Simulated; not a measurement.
# TiGaCo2, r2SCAN: a self-consistent calculation at fixed positions

Program: an electronic-structure code (development build), plane waves with its own PAW datasets. The cell is strained, with displaced atoms. It was generated, and needn't be a real material.

## Input

Lengths are in Å, energies in eV and positions fractional. Keys for the starting density, mixing and convergence are left out.

```yaml
crystal:
  lattice:
    - [0.00075, 2.90285, 2.895917]
    - [2.90714, -0.005442, 2.902109]
    - [2.899458, 2.90136, 0.00224]
  atoms:
    - { symbol: Ti, position: [0.448575, 0.577127, 0.530737] }
    - { symbol: Ga, position: [0.028652, 0.965653, 0.982555] }
    - { symbol: Co, position: [0.179969, 0.272342, 0.262186] }
    - { symbol: Co, position: [0.73033, 0.783038, 0.70046] }
kpoints:
  mp_grid: { grid: [5, 5, 5], shift: [0.5, 0.0, 0.0] }
magnetization:
  spin_polarized: false
scf:
  occupations: { method: fermi_dirac }
  lower_state_search: "off"
hamiltonian:
  pseudopotentials: { kind: paw }
  xc: r2scan
basis:
  ecutwfc: 500
```

## Result

- Free energy: -16558.3517 eV per cell, -4139.5879 eV per atom (its zero depends on the PAW datasets)
- Energy extrapolated to zero smearing: -16558.2914 eV per cell
- Valence electrons: 59
- k-points at the start of the run: 63
- Spin: not polarised

Electrons near each atom are the smooth valence density's integral over a sphere (radii in Å: Ti 1.40, Ga 1.40, Co 1.39). The spheres may overlap, only waves up to 11 Å⁻¹ are summed, and the values aren't ionic charges.

| Atom | Electrons |
|---|---|
| Ti 1 | 11.44 |
| Ga 2 | 12.63 |
| Co 3 | 17.03 |
| Co 4 | 17.06 |

Long-wave Fourier components of the smooth valence density, as the integral over the cell of the density times exp(-iG·r), in electrons:

| h k l | d, Å | Re | Im |
|---|---|---|---|
| 0 1 0 | 3.358 | 3.31 | 5.65 |
| 1 1 1 | 3.350 | 2.18 | 4.20 |
| 1 0 0 | 3.349 | 6.04 | -3.09 |
| 0 0 1 | 3.346 | -3.33 | 1.99 |
| 1 0 1 | 2.905 | -6.91 | -9.42 |
| 0 1 1 | 2.903 | -10.6 | -0.23 |
| 1 1 0 | 2.898 | -8.31 | -3.48 |
| 1 -1 0 | 2.056 | 27.3 | 9.37 |
| 1 2 1 | 2.054 | 29.4 | -0.15 |
| 0 1 -1 | 2.053 | 30.0 | -6.15 |
| 1 1 2 | 2.051 | 29.1 | 5.65 |
| 2 1 1 | 2.050 | 28.8 | 8.97 |
| 1 0 -1 | 2.048 | 29.1 | 3.41 |
| 1 -1 1 | 1.753 | 1.68 | -4.65 |

This state isn't known to be the ground state. Spin polarisation was switched off, and a magnetic state may lie much lower.
